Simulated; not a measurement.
# Se2Th, HSE06 with spin-orbit coupling: a self-consistent calculation at fixed positions

Program: an electronic-structure code (development build), plane waves with its own PAW datasets. The cell is a known structure type with other elements put in, at an estimated volume. It was generated, and needn't be a real material.

## Input

Lengths are in Å, energies in eV and positions fractional. Keys for the starting density, mixing and convergence are left out.

```yaml
crystal:
  lattice:
    - [4.93357, 0.0, 0.0]
    - [-2.466785, 4.272601, 0.0]
    - [0.0, 0.0, 4.078944]
  atoms:
    - { symbol: Se, position: [0.3333, 0.6667, 0.5] }
    - { symbol: Se, position: [0.6666, 0.3333, 0.5] }
    - { symbol: Th, position: [0.0, 0.0, 0.0] }
kpoints:
  mp_grid: { grid: [3, 3, 3], shift: [0, 0, 0] }
magnetization:
  noncollinear: true
  spin_orbit: true
scf:
  occupations: { method: fermi_dirac }
hamiltonian:
  pseudopotentials: { kind: paw_fr }
  xc: hse06
basis:
  ecutwfc: 420
```

## Result

The hybrid ran on the mesh above. Its free energy and density were then corrected to a 4×4×5 mesh, by adding the change that a PBE run showed between the two meshes.

- Free energy: -24209.6000 eV per cell, -8069.8667 eV per atom (its zero depends on the PAW datasets)
- Valence electrons: 44
- k-points at the start of the run: 8
- Spin: spinor wavefunctions, with every site's spin moment under 0.01 μB

Electrons near each atom are the smooth valence density's integral over a sphere (radii in Å: Se 1.40, Th 1.40). The spheres may overlap, only waves up to 11 Å⁻¹ are summed, and the values aren't ionic charges.

| Atom | Electrons |
|---|---|
| Se 1 | 14.90 |
| Se 2 | 14.90 |
| Th 3 | 8.23 |

Long-wave Fourier components of the smooth valence density, as the integral over the cell of the density times exp(-iG·r), in electrons:

| h k l | d, Å | Re | Im |
|---|---|---|---|
| 0 1 0 | 4.273 | -6.66 | 0.00 |
| 1 0 0 | 4.273 | -6.67 | 0.00 |
| 1 -1 0 | 4.273 | -6.67 | 0.00 |
| 0 0 1 | 4.079 | -19.7 | 0.00 |
| 0 1 1 | 2.950 | 14.3 | 0.00 |
| 0 1 -1 | 2.950 | 14.3 | 0.00 |
| 1 0 1 | 2.950 | 14.3 | 0.00 |
| 1 0 -1 | 2.950 | 14.3 | 0.00 |
| 1 -1 1 | 2.950 | 14.3 | 0.00 |
| 1 -1 -1 | 2.950 | 14.3 | 0.00 |
| 1 1 0 | 2.467 | 21.3 | 0.01 |
| 1 -2 0 | 2.467 | 21.3 | 0.01 |
| 2 -1 0 | 2.467 | 21.3 | 0.01 |
| 0 2 0 | 2.136 | -6.93 | 0.00 |

This state isn't known to be the ground state.
